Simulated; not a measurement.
# Te6Ru4Ti2, a composed functional: a self-consistent calculation at fixed positions

Program: an electronic-structure code (development build), plane waves with its own PAW datasets. The cell is a known structure type with other elements put in, at an estimated volume. It was generated, and needn't be a real material.

## Input

Lengths are in Å, energies in eV and positions fractional. Keys for the starting density, mixing and convergence are left out.

```yaml
crystal:
  lattice:
    - [0.0, 3.98054, 0.0]
    - [9.891692, -1.99027, 0.0]
    - [0.729391, 0.0, -7.058199]
  atoms:
    - { symbol: Te, position: [0.418, 0.836, 0.86962] }
    - { symbol: Te, position: [0.582, 0.164, 0.13038] }
    - { symbol: Te, position: [0.08798, 0.17596, 0.67275] }
    - { symbol: Te, position: [0.91202, 0.82404, 0.32725] }
    - { symbol: Ru, position: [0.95531, 0.91062, 0.6541] }
    - { symbol: Ru, position: [0.04469, 0.08938, 0.3459] }
    - { symbol: Ru, position: [0.28681, 0.57362, 0.92889] }
    - { symbol: Ru, position: [0.71319, 0.42638, 0.07111] }
    - { symbol: Ti, position: [0.35326, 0.70652, 0.5601] }
    - { symbol: Ti, position: [0.64674, 0.29348, 0.4399] }
    - { symbol: Te, position: [0.24751, 0.49502, 0.2908] }
    - { symbol: Te, position: [0.75249, 0.50498, 0.7092] }
kpoints:
  mp_grid: { grid: [5, 2, 3], shift: [0.0, 0.0, 0.5] }
magnetization:
  spin_polarized: false
scf:
  occupations: { method: fermi_dirac }
  lower_state_search: "off"
hamiltonian:
  pseudopotentials: { kind: paw }
  xc:
    exchange: { pbe: { weight: 1.0, kappa: 0.547, mu: 0.1797 } }
    correlation: pbe
basis:
  ecutwfc: 420
```

## Result

- Free energy: -69986.9936 eV per cell, -5832.2495 eV per atom (its zero depends on the PAW datasets)
- Energy extrapolated to zero smearing: -69986.8008 eV per cell
- Valence electrons: 184
- k-points at the start of the run: 16
- Spin: not polarised

Electrons near each atom are the smooth valence density's integral over a sphere (radii in Å: Te 1.40, Ru 1.40, Ti 1.40). The spheres may overlap, only waves up to 11 Å⁻¹ are summed, and the values aren't ionic charges.

| Atom | Electrons |
|---|---|
| Te 1 | 14.30 |
| Te 2 | 14.30 |
| Te 3 | 14.25 |
| Te 4 | 14.25 |
| Ru 5 | 15.28 |
| Ru 6 | 15.28 |
| Ru 7 | 15.30 |
| Ru 8 | 15.30 |
| Ti 9 | 10.91 |
| Ti 10 | 10.91 |
| Te 11 | 14.26 |
| Te 12 | 14.26 |

Long-wave Fourier components of the smooth valence density, as its integral over the cell times exp(-iG·r), in electrons:

| h k l | d, Å | Re | Im |
|---|---|---|---|
| 0 1 0 | 9.839 | -8.63 | 0.00 |
| 0 0 1 | 7.058 | -11.3 | 0.00 |
| 0 1 1 | 6.037 | -41.3 | 0.00 |
| 0 1 -1 | 5.475 | 1.27 | 0.00 |
| 0 2 0 | 4.920 | 8.61 | 0.00 |
| 0 2 1 | 4.246 | 11.4 | 0.00 |
| 1 0 0 | 3.901 | 6.57 | 0.00 |
| 1 -1 0 | 3.901 | 6.57 | 0.00 |
| 0 2 -1 | 3.854 | 17.2 | 0.00 |
| 0 0 2 | 3.529 | -14.3 | 0.00 |
| 1 0 1 | 3.444 | -22.1 | 0.00 |
| 1 -1 -1 | 3.444 | -22.1 | 0.00 |
| 0 1 2 | 3.436 | -28.6 | 0.00 |
| 1 1 0 | 3.403 | 39.5 | 0.00 |

This state isn't known to be the ground state.
